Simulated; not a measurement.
# O3TiLa, PBEsol: a self-consistent calculation at fixed positions

Program: an electronic-structure code (development build), plane waves with its own PAW datasets. The cell is strained, with displaced atoms. It was generated, and needn't be a real material.

## Input

Lengths are in Å, energies in eV and positions fractional. Keys for the starting density, mixing and convergence are left out.

```yaml
crystal:
  lattice:
    - [4.047058, -0.036589, -0.08837]
    - [-0.036589, 3.855661, -0.000767]
    - [-0.08837, -0.000767, 3.965476]
  atoms:
    - { symbol: O, position: [0.502933, 0.526833, 0.986329] }
    - { symbol: O, position: [0.003378, 0.506414, 0.493574] }
    - { symbol: O, position: [0.494254, 0.997972, 0.490236] }
    - { symbol: Ti, position: [0.516523, 0.494071, 0.503917] }
    - { symbol: La, position: [0.999531, 0.973925, 0.014147] }
kpoints:
  mp_grid: { grid: [5, 5, 5], shift: [0.5, 0.0, 0.5] }
magnetization:
  spin_polarized: false
scf:
  occupations: { method: fermi_dirac }
  lower_state_search: "off"
hamiltonian:
  pseudopotentials: { kind: paw }
  xc: pbesol
basis:
  ecutwfc: 420
```

## Result

- Free energy: -10326.3264 eV per cell, -2065.2653 eV per atom (its zero depends on the PAW datasets)
- Energy extrapolated to zero smearing: -10326.2899 eV per cell
- Valence electrons: 41
- k-points at the start of the run: 63
- Spin: not polarised

Electrons near each atom are the smooth valence density's integral over a sphere (radii in Å: O 0.95, Ti 1.40, La 1.40). The spheres may overlap, only waves up to 11 Å⁻¹ are summed, and the values aren't ionic charges.

| Atom | Electrons |
|---|---|
| O 1 | 5.70 |
| O 2 | 5.68 |
| O 3 | 5.73 |
| Ti 4 | 12.10 |
| La 5 | 8.15 |

Long-wave Fourier components of the smooth valence density, as its integral over the cell times exp(-iG·r), in electrons:

| h k l | d, Å | Re | Im |
|---|---|---|---|
| 1 0 0 | 4.044 | -7.93 | 0.73 |
| 0 0 1 | 3.963 | -8.02 | -0.40 |
| 0 1 0 | 3.855 | -7.98 | 1.76 |
| 1 0 -1 | 2.895 | 6.45 | 0.41 |
| 1 -1 0 | 2.816 | 6.02 | -1.10 |
| 1 0 1 | 2.770 | 5.94 | -1.14 |
| 1 1 0 | 2.765 | 5.88 | -0.61 |
| 0 1 -1 | 2.765 | 6.01 | 2.24 |
| 0 1 1 | 2.762 | 6.01 | 0.38 |
| 1 -1 -1 | 2.329 | 7.55 | 0.52 |
| 1 1 -1 | 2.301 | 7.16 | -0.58 |
| 1 -1 1 | 2.264 | 7.09 | 1.74 |
| 1 1 1 | 2.235 | 7.02 | 0.63 |
| 2 0 0 | 2.022 | 15.4 | -1.02 |

This state isn't known to be the ground state.
